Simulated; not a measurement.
# O8Ta2Lu2, r2SCAN: a self-consistent calculation at fixed positions

Program: an electronic-structure code (development build), plane waves with its own PAW datasets. The cell matches entry 1530904 of the Crystallography Open Database, at 1.007 times its volume per atom.

## Input

Lengths are in Å, energies in eV and positions fractional. Keys for the starting density, mixing and convergence are left out.

```yaml
crystal:
  lattice:
    - [5.252391, 0.0, 0.0]
    - [0.0, 5.436826, 0.0]
    - [-0.537418, 0.0, 5.045432]
  atoms:
    - { symbol: O, position: [0.0995, 0.0844, 0.2505] }
    - { symbol: O, position: [0.4005, 0.0844, 0.7495] }
    - { symbol: O, position: [0.9005, 0.9156, 0.7495] }
    - { symbol: O, position: [0.5995, 0.9156, 0.2505] }
    - { symbol: O, position: [0.5018, 0.433, 0.2704] }
    - { symbol: O, position: [0.9982, 0.433, 0.7296] }
    - { symbol: O, position: [0.4982, 0.567, 0.7296] }
    - { symbol: O, position: [0.0018, 0.567, 0.2704] }
    - { symbol: Ta, position: [0.25, 0.3038, 0.0] }
    - { symbol: Ta, position: [0.75, 0.6962, 0.0] }
    - { symbol: Lu, position: [0.25, 0.7681, 0.5] }
    - { symbol: Lu, position: [0.75, 0.2319, 0.5] }
kpoints:
  mp_grid: { grid: [4, 4, 4], shift: [0.5, 0.0, 0.0] }
magnetization:
  spin_polarized: false
scf:
  occupations: { method: fermi_dirac, width: 0.0664 }
  lower_state_search: "off"
hamiltonian:
  pseudopotentials: { kind: paw }
  xc: r2scan
basis:
  ecutwfc: 500
```

## Result

- Free energy: -53942.1945 eV per cell, -4495.1829 eV per atom (its zero depends on the PAW datasets)
- Energy extrapolated to zero smearing: -53942.1945 eV per cell
- Valence electrons: 124
- k-points at the start of the run: 24
- Spin: not polarised

Electrons near each atom are the smooth valence density's integral over a sphere (radii in Å: O 0.95, Ta 1.40, Lu 1.40). The spheres may overlap, only waves up to 11 Å⁻¹ are summed, and the values aren't ionic charges.

| Atom | Electrons |
|---|---|
| O 1 | 5.75 |
| O 2 | 5.75 |
| O 3 | 5.75 |
| O 4 | 5.75 |
| O 5 | 5.88 |
| O 6 | 5.88 |
| O 7 | 5.88 |
| O 8 | 5.88 |
| Ta 9 | 11.61 |
| Ta 10 | 11.61 |
| Lu 11 | 23.33 |
| Lu 12 | 23.33 |

Long-wave Fourier components of the smooth valence density, as its integral over the cell times exp(-iG·r), in electrons:

| h k l | d, Å | Re | Im |
|---|---|---|---|
| 0 1 0 | 5.437 | -2.59 | 0.00 |
| 0 0 1 | 5.045 | -26.3 | 0.00 |
| 1 1 0 | 3.767 | 17.2 | 0.00 |
| 1 -1 0 | 3.767 | -17.2 | 0.00 |
| 0 1 1 | 3.698 | -7.13 | 0.00 |
| 0 1 -1 | 3.698 | -7.13 | 0.00 |
| 1 1 -1 | 3.135 | -47.6 | 0.00 |
| 1 -1 -1 | 3.135 | 47.6 | 0.00 |
| 1 1 1 | 2.913 | -45.4 | 0.00 |
| 1 -1 1 | 2.913 | 45.4 | 0.00 |
| 0 2 0 | 2.718 | -21.0 | 0.00 |
| 2 0 0 | 2.611 | -20.8 | 0.00 |
| 0 0 2 | 2.523 | 9.62 | 0.00 |
| 2 0 -1 | 2.426 | 33.4 | 0.00 |

This state isn't known to be the ground state.
